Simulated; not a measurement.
# F6MnV2Na, PBEsol +U: a self-consistent calculation at fixed positions

Program: an electronic-structure code (development build), plane waves with its own PAW datasets. The cell is a known structure type with other elements put in, then strained and with its atoms displaced. It was generated, and needn't be a real material.

## Input

Lengths are in Å, energies in eV and positions fractional. Keys for the starting density, mixing and convergence are left out.

```yaml
crystal:
  lattice:
    - [0.024429, 5.202841, -0.033692]
    - [5.159822, 0.024429, 0.057204]
    - [2.55025, 2.638299, -3.689054]
  atoms:
    - { symbol: F, position: [0.237042, 0.234445, 0.517194] }
    - { symbol: F, position: [0.776912, 0.760862, 0.457816] }
    - { symbol: Mn, position: [0.984718, 0.996926, 0.019075], spin: 4.5 }
    - { symbol: V, position: [0.757825, 0.262153, 0.500194], spin: 2.0 }
    - { symbol: V, position: [0.242236, 0.740779, 0.487649], spin: 2.0 }
    - { symbol: F, position: [0.22669, 0.226556, 0.990175] }
    - { symbol: F, position: [0.228417, 0.771906, 0.001318] }
    - { symbol: F, position: [0.779749, 0.769448, 0.987658] }
    - { symbol: F, position: [0.79065, 0.216985, 0.002365] }
    - { symbol: Na, position: [0.509906, 0.504628, 0.980037] }
kpoints:
  mp_grid: { grid: [4, 4, 5], shift: [0.0, 0.0, 0.0] }
magnetization:
  spin_polarized: true
scf:
  occupations: { method: tetrahedron }
hamiltonian:
  pseudopotentials: { kind: paw }
  xc: pbesol
  hubbard:
    projectors: all-electron-ortho-atomic
    sites:
      - { species: Mn, l: d, u_eff: 2.12 }
      - { species: V, l: d, u_eff: 6.13 }
    double_counting: amf
basis:
  ecutwfc: 420
```

## Result

- Free energy: -15920.8724 eV per cell, -1592.0872 eV per atom (its zero depends on the PAW datasets)
- Valence electrons: 92
- k-points at the start of the run: 42
- Spin: collinear
- Total spin moment of the cell: about 2.0 μB

Electrons near each atom are the smooth valence density's integral over a sphere (radii in Å: F 0.96, Mn 1.40, V 1.40, Na 1.40). The spheres may overlap, only waves up to 11 Å⁻¹ are summed, and the values aren't ionic charges. The spin moments are the program's own, from other spheres that don't overlap.

| Atom | Electrons | Spin moment, μB |
|---|---|---|
| F 1 | 6.78 | 0.01 |
| F 2 | 6.92 | 0.02 |
| Mn 3 | 20.31 | 1.27 |
| V 4 | 11.85 | 0.07 |
| V 5 | 11.86 | -0.03 |
| F 6 | 6.91 | 0.01 |
| F 7 | 6.85 | 0.04 |
| F 8 | 6.85 | 0.02 |
| F 9 | 7.06 | 0.08 |
| Na 10 | 9.53 | 0.00 |

Long-wave Fourier components of the smooth valence density, as its integral over the cell times exp(-iG·r), in electrons:

| h k l | d, Å | Re | Im |
|---|---|---|---|
| 1 0 1 | 4.283 | 7.94 | -0.88 |
| 0 1 0 | 4.277 | 8.02 | 0.61 |
| 1 0 0 | 4.229 | 11.5 | 1.32 |
| 0 1 1 | 4.188 | 11.6 | -1.50 |
| 0 0 1 | 3.700 | 11.5 | -1.44 |
| 1 1 1 | 3.681 | 12.0 | -0.91 |
| 1 -1 0 | 3.646 | 12.2 | 0.41 |
| 1 -1 1 | 2.630 | 22.1 | 2.09 |
| 1 1 0 | 2.618 | 21.7 | 0.48 |
| 2 0 1 | 2.601 | 22.2 | 2.11 |
| 1 1 2 | 2.601 | 21.1 | -2.18 |
| 0 2 1 | 2.579 | 21.6 | -0.43 |
| 1 -1 -1 | 2.565 | 21.4 | 1.51 |
| 0 1 -1 | 2.245 | 3.45 | 2.16 |

A later search on this cell and these settings reached a state 2.0 meV per atom lower, so the state above isn't the ground state.
